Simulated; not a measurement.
# SiMg2, a composed functional: a self-consistent calculation at fixed positions

Program: an electronic-structure code (development build), plane waves with its own PAW datasets. The cell matches entry 1010412 of the Crystallography Open Database, at 0.986 times its volume per atom.

## Input

Lengths are in Å, energies in eV and positions fractional. Keys for the starting density, mixing and convergence are left out.

```yaml
crystal:
  lattice:
    - [0.0, 3.180165, 3.180165]
    - [3.180165, 0.0, 3.180165]
    - [3.180165, 3.180165, 0.0]
  atoms:
    - { symbol: Si, position: [0.0, 0.0, 0.0] }
    - { symbol: Mg, position: [0.25, 0.25, 0.25] }
    - { symbol: Mg, position: [0.75, 0.75, 0.75] }
kpoints:
  mp_grid: { grid: [5, 5, 5], shift: [0.0, 0.0, 0.0] }
magnetization:
  spin_polarized: false
scf:
  occupations: { method: gaussian, width: 0.1262 }
  lower_state_search: "off"
hamiltonian:
  pseudopotentials: { kind: paw }
  xc: { exchange: { b88: 0.37, pbe: 0.63 }, correlation: pbe }
basis:
  ecutwfc: 420
```

## Result

- Free energy: -4486.5312 eV per cell, -1495.5104 eV per atom (its zero depends on the PAW datasets)
- Energy extrapolated to zero smearing: -4486.5311 eV per cell
- Valence electrons: 24
- k-points at the start of the run: 10
- Spin: not polarised

Electrons near each atom are the smooth valence density's integral over a sphere (radii in Å: Si 1.40, Mg 1.40). The spheres may overlap, only waves up to 11 Å⁻¹ are summed, and the values aren't ionic charges.

| Atom | Electrons |
|---|---|
| Si 1 | 3.37 |
| Mg 2 | 8.95 |
| Mg 3 | 8.95 |

Long-wave Fourier components of the smooth valence density, as its integral over the cell times exp(-iG·r), in electrons:

| h k l | d, Å | Re | Im |
|---|---|---|---|
| 0 0 1 | 3.672 | 1.84 | 0.00 |
| 0 1 0 | 3.672 | 1.84 | 0.00 |
| 1 0 0 | 3.672 | 1.84 | 0.00 |
| 1 1 1 | 3.672 | 1.84 | 0.00 |
| 0 1 1 | 3.180 | -13.2 | 0.00 |
| 1 0 1 | 3.180 | -13.2 | 0.00 |
| 1 1 0 | 3.180 | -13.2 | 0.00 |
| 0 1 -1 | 2.249 | 12.5 | 0.00 |
| 1 0 -1 | 2.249 | 12.5 | 0.00 |
| 1 1 2 | 2.249 | 12.5 | 0.00 |
| 1 -1 0 | 2.249 | 12.5 | 0.00 |
| 1 2 1 | 2.249 | 12.5 | 0.00 |
| 2 1 1 | 2.249 | 12.5 | 0.00 |
| 0 1 2 | 1.918 | -0.14 | 0.00 |

This state isn't known to be the ground state.
